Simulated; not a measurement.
# Rb3F6Hg, revPBE0: a self-consistent calculation at fixed positions

Program: an electronic-structure code (development build), plane waves with its own PAW datasets. The cell is a known structure type with other elements put in, then strained and with its atoms displaced. It was generated, and needn't be a real material.

## Input

Lengths are in Å, energies in eV and positions fractional. Keys for the starting density, mixing and convergence are left out.

```yaml
crystal:
  lattice:
    - [-0.003911, 6.697213, -0.062693]
    - [6.718964, -0.003911, 0.023967]
    - [3.340221, 3.391919, -4.818811]
  atoms:
    - { symbol: Rb, position: [0.48075, 0.487177, 0.012389] }
    - { symbol: F, position: [0.211328, 0.220141, 0.567307] }
    - { symbol: F, position: [0.798647, 0.802168, 0.423644] }
    - { symbol: Rb, position: [0.750933, 0.245957, 0.495521] }
    - { symbol: Rb, position: [0.245968, 0.750394, 0.506625] }
    - { symbol: F, position: [0.992178, 0.289581, 0.999963] }
    - { symbol: F, position: [0.289143, 0.003668, 0.005509] }
    - { symbol: F, position: [0.01407, 0.702558, 0.003866] }
    - { symbol: F, position: [0.71459, 0.987565, 0.996343] }
    - { symbol: Hg, position: [0.013621, 0.000169, 0.991067] }
kpoints:
  mp_grid: { grid: [2, 2, 2], shift: [0, 0, 0] }
magnetization:
  spin_polarized: false
scf:
  occupations: { method: cold, width: 0.0162 }
hamiltonian:
  pseudopotentials: { kind: paw }
  xc: revpbe0
basis:
  ecutwfc: 420
```

## Result

The hybrid ran on the mesh above. Its free energy and density were then corrected to a 4×3×4 mesh, by adding the change that a revPBE run showed between the two meshes.

- Free energy: -28499.1453 eV per cell, -2849.9145 eV per atom (its zero depends on the PAW datasets)
- Valence electrons: 89
- k-points at the start of the run: 8
- Spin: not polarised

Electrons near each atom are the smooth valence density's integral over a sphere (radii in Å: Rb 1.40, F 0.96, Hg 1.40). The spheres may overlap, only waves up to 11 Å⁻¹ are summed, and the values aren't ionic charges.

| Atom | Electrons |
|---|---|
| Rb 1 | 7.45 |
| F 2 | 6.78 |
| F 3 | 6.77 |
| Rb 4 | 7.47 |
| Rb 5 | 7.46 |
| F 6 | 6.77 |
| F 7 | 6.78 |
| F 8 | 6.78 |
| F 9 | 6.74 |
| Hg 10 | 19.37 |

Long-wave Fourier components of the smooth valence density, as its integral over the cell times exp(-iG·r), in electrons:

| h k l | d, Å | Re | Im |
|---|---|---|---|
| 1 0 1 | 5.541 | 22.6 | -1.16 |
| 0 1 0 | 5.523 | 23.5 | -0.51 |
| 0 1 1 | 5.486 | 21.8 | 1.02 |
| 1 0 0 | 5.444 | 24.2 | -2.54 |
| 0 0 1 | 4.799 | 23.9 | -0.08 |
| 1 -1 0 | 4.745 | 16.0 | -0.24 |
| 1 1 1 | 4.740 | 16.2 | -0.87 |
| 1 -1 1 | 3.406 | 10.6 | -1.02 |
| 1 1 2 | 3.386 | 10.7 | 1.18 |
| 0 2 1 | 3.359 | 41.1 | 0.16 |
| 1 1 0 | 3.359 | 11.7 | 0.99 |
| 2 0 1 | 3.348 | 40.8 | -1.35 |
| 1 -1 -1 | 3.344 | 11.2 | -1.18 |
| 1 0 2 | 2.908 | 8.89 | -0.10 |

This state isn't known to be the ground state.
